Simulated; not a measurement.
# F12Sb2Ba, r2SCAN: a self-consistent calculation at fixed positions

Program: an electronic-structure code (development build), plane waves with its own PAW datasets. The cell matches entry 1536716 of the Crystallography Open Database, at 0.964 times its volume per atom.

## Input

Lengths are in Å, energies in eV and positions fractional. Keys for the starting density, mixing and convergence are left out.

```yaml
crystal:
  lattice:
    - [4.82553946, 0.0, 0.0]
    - [-2.23645232, 4.48562787, 0.0]
    - [-1.51643442, -3.17246868, 7.76274704]
  atoms:
    - { symbol: F, position: [0.297, 0.864, 0.515] }
    - { symbol: Sb, position: [0.898, 0.617, 0.395] }
    - { symbol: Sb, position: [0.578, 0.264, 0.896] }
    - { symbol: F, position: [0.18, 0.017, 0.771] }
    - { symbol: F, position: [0.797, 0.852, 0.515] }
    - { symbol: F, position: [0.477, 0.5, 0.021] }
    - { symbol: F, position: [0.633, 0.482, 0.771] }
    - { symbol: F, position: [0.679, 0.029, 0.771] }
    - { symbol: F, position: [0.999, 0.382, 0.27] }
    - { symbol: F, position: [0.501, 0.37, 0.27] }
    - { symbol: F, position: [0.522, 0.047, 0.021] }
    - { symbol: F, position: [0.953, 0.835, 0.27] }
    - { symbol: F, position: [0.975, 0.511, 0.021] }
    - { symbol: Ba, position: [0.0, 0.0, 0.0] }
    - { symbol: F, position: [0.843, 0.4, 0.515] }
kpoints:
  mp_grid: { grid: [5, 4, 3], shift: [0.5, 0.5, 0.0] }
magnetization:
  spin_polarized: false
scf:
  occupations: { method: fermi_dirac }
  lower_state_search: "off"
hamiltonian:
  pseudopotentials: { kind: paw }
  xc: r2scan
basis:
  ecutwfc: 500
```

## Result

- Free energy: -28669.3071 eV per cell, -1911.2871 eV per atom (its zero depends on the PAW datasets)
- Energy extrapolated to zero smearing: -28669.3071 eV per cell
- Valence electrons: 124
- k-points at the start of the run: 30
- Spin: not polarised

Electrons near each atom are the smooth valence density's integral over a sphere (radii in Å: F 0.96, Sb 1.40, Ba 1.40). The spheres may overlap, only waves up to 11 Å⁻¹ are summed, and the values aren't ionic charges.

| Atom | Electrons |
|---|---|
| F 1 | 7.00 |
| Sb 2 | 18.60 |
| Sb 3 | 18.40 |
| F 4 | 7.02 |
| F 5 | 7.01 |
| F 6 | 7.02 |
| F 7 | 6.99 |
| F 8 | 7.01 |
| F 9 | 7.02 |
| F 10 | 7.02 |
| F 11 | 7.04 |
| F 12 | 7.01 |
| F 13 | 7.03 |
| Ba 14 | 7.73 |
| F 15 | 7.01 |

Long-wave Fourier components of the smooth valence density, as the integral over the cell of the density times exp(-iG·r), in electrons:

| h k l | d, Å | Re | Im |
|---|---|---|---|
| 0 0 1 | 7.763 | 7.90 | -0.96 |
| 0 1 -1 | 4.423 | -5.77 | -39.4 |
| 1 0 -1 | 4.235 | -17.4 | 15.1 |
| 1 -1 0 | 4.177 | -4.99 | -34.4 |
| 0 1 0 | 4.152 | -6.58 | -4.72 |
| 1 0 0 | 4.067 | 3.62 | 23.9 |
| 0 0 2 | 3.881 | 10.7 | 21.1 |
| 1 -1 1 | 3.733 | 3.24 | -0.54 |
| 1 -1 -1 | 3.625 | 2.46 | 3.29 |
| 0 1 -2 | 3.594 | -6.31 | 15.5 |
| 1 0 -2 | 3.446 | 10.4 | 1.89 |
| 0 1 1 | 3.193 | 9.45 | -3.41 |
| 1 0 1 | 3.188 | -20.2 | -21.9 |
| 1 -1 2 | 2.894 | 3.00 | -0.15 |

This state isn't known to be the ground state.
